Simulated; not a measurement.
# F6AuO2, B3LYP: a self-consistent calculation at fixed positions

Program: an electronic-structure code (development build), plane waves with its own PAW datasets. The cell matches entry 4331415 of the Crystallography Open Database, at 1.035 times its volume per atom.

## Input

Lengths are in Å, energies in eV and positions fractional. Keys for the starting density, mixing and convergence are left out.

```yaml
crystal:
  lattice:
    - [5.022742, 0.0, 0.0]
    - [-1.055747, 4.936396, 0.0]
    - [-0.061414, -1.036236, 4.985612]
  atoms:
    - { symbol: F, position: [0.0836, 0.7671, 0.6794] }
    - { symbol: F, position: [0.9164, 0.2329, 0.3206] }
    - { symbol: F, position: [0.3057, 0.9531, 0.2026] }
    - { symbol: F, position: [0.6943, 0.0469, 0.7974] }
    - { symbol: Au, position: [0.0, 0.0, 0.0] }
    - { symbol: O, position: [0.5392, 0.4276, 0.5536] }
    - { symbol: O, position: [0.4608, 0.5724, 0.4464] }
    - { symbol: F, position: [0.2282, 0.3219, 0.9101] }
    - { symbol: F, position: [0.7718, 0.6781, 0.0899] }
kpoints:
  mp_grid: { grid: [2, 2, 2], shift: [0, 0, 0] }
magnetization:
  spin_polarized: false
scf:
  occupations: { method: cold, width: 0.1788 }
hamiltonian:
  pseudopotentials: { kind: paw }
  xc: b3lyp
basis:
  ecutwfc: 420
```

## Result

The hybrid ran on the mesh above. Its free energy and density were then corrected to a 4×4×4 mesh, by adding the change that a BLYP run showed between the two meshes.

- Free energy: -19149.8610 eV per cell, -2127.7623 eV per atom (its zero depends on the PAW datasets)
- Valence electrons: 73
- k-points at the start of the run: 8
- Spin: not polarised

Electrons near each atom are the smooth valence density's integral over a sphere (radii in Å: F 0.96, Au 1.40, O 0.95). The spheres may overlap, only waves up to 11 Å⁻¹ are summed, and the values aren't ionic charges.

| Atom | Electrons |
|---|---|
| F 1 | 6.67 |
| F 2 | 6.67 |
| F 3 | 6.68 |
| F 4 | 6.68 |
| Au 5 | 18.55 |
| O 6 | 6.02 |
| O 7 | 6.02 |
| F 8 | 6.67 |
| F 9 | 6.67 |

Long-wave Fourier components of the smooth valence density, as its integral over the cell times exp(-iG·r), in electrons:

| h k l | d, Å | Re | Im |
|---|---|---|---|
| 0 0 1 | 4.986 | 14.7 | 0.00 |
| 1 0 0 | 4.904 | 13.8 | 0.00 |
| 0 1 0 | 4.833 | 14.1 | 0.00 |
| 0 1 -1 | 3.888 | 19.9 | 0.00 |
| 1 -1 0 | 3.887 | 18.3 | 0.00 |
| 1 0 -1 | 3.597 | 16.6 | 0.00 |
| 1 0 1 | 3.403 | 16.4 | 0.00 |
| 1 -1 1 | 3.261 | 13.0 | 0.00 |
| 0 1 1 | 3.163 | 17.0 | 0.00 |
| 1 1 0 | 3.122 | 15.1 | 0.00 |
| 1 -1 -1 | 2.902 | 13.4 | 0.00 |
| 1 1 -1 | 2.870 | 12.3 | 0.00 |
| 0 0 2 | 2.493 | 5.01 | 0.00 |
| 1 1 1 | 2.467 | -25.6 | 0.00 |

This state isn't known to be the ground state.
